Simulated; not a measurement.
# P4Ir4Ba2, r2SCAN +U: a self-consistent calculation at fixed positions

Program: an electronic-structure code (development build), plane waves with its own PAW datasets. The cell matches entry 1531850 of the Crystallography Open Database, at 0.993 times its volume per atom.

## Input

Lengths are in Å, energies in eV and positions fractional. Keys for the starting density, mixing and convergence are left out.

```yaml
crystal:
  lattice:
    - [0.0, 3.9361, 0.0]
    - [7.8722, 0.0, 0.0]
    - [1.96805, 1.96805, -6.270229]
  atoms:
    - { symbol: P, position: [0.3523, 0.17615, 0.2954] }
    - { symbol: P, position: [0.3523, 0.67615, 0.2954] }
    - { symbol: P, position: [0.6477, 0.32385, 0.7046] }
    - { symbol: P, position: [0.6477, 0.82385, 0.7046] }
    - { symbol: Ir, position: [0.75, 0.125, 0.5] }
    - { symbol: Ir, position: [0.75, 0.625, 0.5] }
    - { symbol: Ir, position: [0.25, 0.375, 0.5] }
    - { symbol: Ir, position: [0.25, 0.875, 0.5] }
    - { symbol: Ba, position: [0.0, 0.0, 0.0] }
    - { symbol: Ba, position: [0.0, 0.5, 0.0] }
kpoints:
  mp_grid: { grid: [5, 3, 3], shift: [0.5, 0.0, 0.0] }
magnetization:
  spin_polarized: true
  magnetic_field: -33.31
scf:
  occupations: { method: fermi_dirac, width: 0.0694 }
hamiltonian:
  pseudopotentials: { kind: paw }
  xc: r2scan
  hubbard:
    projectors: all-electron-ortho-atomic
    sites: [{ species: Ir, l: d, u_eff: 0.69 }]
basis:
  ecutwfc: 500
```

## Result

- Free energy: -62768.1819 eV per cell, -6276.8182 eV per atom (its zero depends on the PAW datasets)
- Energy extrapolated to zero smearing: -62768.1423 eV per cell
- Valence electrons: 108
- k-points at the start of the run: 23
- Spin: collinear, with every site's spin moment under 0.01 μB

Electrons near each atom are the smooth valence density's integral over a sphere (radii in Å: P 1.39, Ir 1.40, Ba 1.40). The spheres may overlap, only waves up to 11 Å⁻¹ are summed, and the values aren't ionic charges.

| Atom | Electrons |
|---|---|
| P 1 | 5.19 |
| P 2 | 5.19 |
| P 3 | 5.19 |
| P 4 | 5.19 |
| Ir 5 | 16.41 |
| Ir 6 | 16.41 |
| Ir 7 | 16.41 |
| Ir 8 | 16.41 |
| Ba 9 | 7.40 |
| Ba 10 | 7.40 |

Long-wave Fourier components of the smooth valence density, as its integral over the cell times exp(-iG·r), in electrons:

| h k l | d, Å | Re | Im |
|---|---|---|---|
| 0 0 1 | 6.270 | -49.1 | 0.00 |
| 0 2 0 | 3.756 | 3.27 | 0.00 |
| 0 2 1 | 3.756 | 3.28 | 0.00 |
| 1 0 0 | 3.756 | 3.29 | 0.00 |
| 1 0 1 | 3.756 | 3.29 | 0.00 |
| 0 0 2 | 3.135 | 42.0 | 0.00 |
| 0 2 2 | 2.866 | 11.9 | 0.00 |
| 0 2 -1 | 2.866 | 11.9 | 0.00 |
| 1 0 2 | 2.866 | 11.9 | 0.00 |
| 1 0 -1 | 2.866 | 11.9 | 0.00 |
| 1 2 1 | 2.783 | -25.2 | 0.00 |
| 1 -2 0 | 2.783 | -25.2 | 0.00 |
| 1 2 0 | 2.544 | 36.8 | 0.00 |
| 1 2 2 | 2.544 | 36.8 | 0.00 |

This state isn't known to be the ground state.
